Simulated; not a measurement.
# BaHg2S2, r2SCAN: a self-consistent calculation at fixed positions

Program: an electronic-structure code (development build), plane waves with its own PAW datasets. The cell is a known structure type with other elements put in, at an estimated volume. It was generated, and needn't be a real material.

## Input

Lengths are in Å, energies in eV and positions fractional. Keys for the starting density, mixing and convergence are left out.

```yaml
crystal:
  lattice:
    - [4.497772, 0.0, 0.0]
    - [-2.248886, 3.895187, 0.0]
    - [0.0, 0.0, 7.37733]
  atoms:
    - { symbol: Ba, position: [0.0, 0.0, 0.0] }
    - { symbol: Hg, position: [0.3333, 0.6667, 0.6225] }
    - { symbol: Hg, position: [0.6667, 0.3333, 0.3775] }
    - { symbol: S, position: [0.3333, 0.6667, 0.2529] }
    - { symbol: S, position: [0.6667, 0.3333, 0.7471] }
kpoints:
  mp_grid: { grid: [5, 5, 3], shift: [0.0, 0.0, 0.5] }
magnetization:
  spin_polarized: false
scf:
  occupations: { method: cold, width: 0.0273 }
  lower_state_search: "off"
hamiltonian:
  pseudopotentials: { kind: paw }
  xc: r2scan
basis:
  ecutwfc: 500
```

## Result

- Free energy: -35434.9576 eV per cell, -7086.9915 eV per atom (its zero depends on the PAW datasets)
- Energy extrapolated to zero smearing: -35434.9574 eV per cell
- Valence electrons: 62
- k-points at the start of the run: 24
- Spin: not polarised

Electrons near each atom are the smooth valence density's integral over a sphere (radii in Å: Ba 1.40, Hg 1.40, S 1.32). The spheres may overlap, only waves up to 11 Å⁻¹ are summed, and the values aren't ionic charges.

| Atom | Electrons |
|---|---|
| Ba 1 | 7.36 |
| Hg 2 | 18.58 |
| Hg 3 | 18.58 |
| S 4 | 5.31 |
| S 5 | 5.31 |

Long-wave Fourier components of the smooth valence density, as its integral over the cell times exp(-iG·r), in electrons:

| h k l | d, Å | Re | Im |
|---|---|---|---|
| 0 0 1 | 7.377 | -18.5 | 0.00 |
| 0 1 0 | 3.895 | -13.7 | 0.00 |
| 1 0 0 | 3.895 | -13.7 | 0.00 |
| 1 -1 0 | 3.895 | -13.7 | 0.00 |
| 0 0 2 | 3.689 | -1.56 | 0.00 |
| 0 1 1 | 3.445 | 3.16 | 0.00 |
| 0 1 -1 | 3.445 | 25.3 | 0.00 |
| 1 0 1 | 3.445 | 25.3 | 0.00 |
| 1 0 -1 | 3.445 | 3.16 | 0.00 |
| 1 -1 1 | 3.445 | 3.18 | 0.00 |
| 1 -1 -1 | 3.445 | 25.3 | 0.00 |
| 0 1 2 | 2.678 | 24.0 | 0.00 |
| 0 1 -2 | 2.678 | -15.0 | 0.00 |
| 1 0 2 | 2.678 | -15.0 | 0.00 |

This state isn't known to be the ground state.
